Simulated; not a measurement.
# Rh3, PBE: a self-consistent calculation at fixed positions

Program: an electronic-structure code (development build), plane waves with its own PAW datasets. The cell is a known structure type with other elements put in, then strained and with its atoms displaced. It was generated, and needn't be a real material.

## Input

Lengths are in Å, energies in eV and positions fractional. Keys for the starting density, mixing and convergence are left out.

```yaml
crystal:
  lattice:
    - [-0.001361, 3.578593, 0.006556]
    - [3.593738, -0.001361, 0.000227]
    - [1.795919, 1.780817, -4.227037]
  atoms:
    - { symbol: Rh, position: [0.737614, 0.230589, 0.496664] }
    - { symbol: Rh, position: [0.284832, 0.747358, 0.463115] }
    - { symbol: Rh, position: [0.017169, 0.990628, 0.0095] }
kpoints:
  mp_grid: { grid: [5, 5, 4], shift: [0.0, 0.0, 0.0] }
magnetization:
  spin_polarized: false
scf:
  occupations: { method: fermi_dirac }
  lower_state_search: "off"
hamiltonian:
  pseudopotentials: { kind: paw }
  xc: pbe
basis:
  ecutwfc: 420
```

## Result

- Free energy: -19206.5824 eV per cell, -6402.1941 eV per atom (its zero depends on the PAW datasets)
- Energy extrapolated to zero smearing: -19206.4964 eV per cell
- Valence electrons: 51
- k-points at the start of the run: 51
- Spin: not polarised

Electrons near each atom are the smooth valence density's integral over a sphere (radii in Å: Rh 1.40). The spheres may overlap, only waves up to 11 Å⁻¹ are summed, and the values aren't ionic charges.

| Atom | Electrons |
|---|---|
| Rh 1 | 16.28 |
| Rh 2 | 16.31 |
| Rh 3 | 16.01 |

Long-wave Fourier components of the smooth valence density, as its integral over the cell times exp(-iG·r), in electrons:

| h k l | d, Å | Re | Im |
|---|---|---|---|
| 0 0 1 | 4.230 | -12.8 | -4.13 |
| 0 1 0 | 3.308 | 12.6 | 0.76 |
| 0 1 1 | 3.308 | 12.6 | 0.23 |
| 1 0 0 | 3.300 | 7.96 | -0.98 |
| 1 0 1 | 3.292 | 12.2 | -1.85 |
| 1 -1 0 | 2.537 | -8.88 | 1.00 |
| 1 1 1 | 2.535 | -8.83 | -3.25 |
| 1 0 -1 | 2.219 | 11.5 | -1.11 |
| 0 1 -1 | 2.219 | 5.17 | 1.08 |
| 0 1 2 | 2.219 | 5.34 | -1.28 |
| 1 0 2 | 2.211 | 8.34 | -1.59 |
| 1 -1 -1 | 2.178 | 21.7 | -4.69 |
| 1 1 0 | 2.177 | 22.3 | -0.40 |
| 1 -1 1 | 2.173 | 22.3 | -1.89 |

This state isn't known to be the ground state.
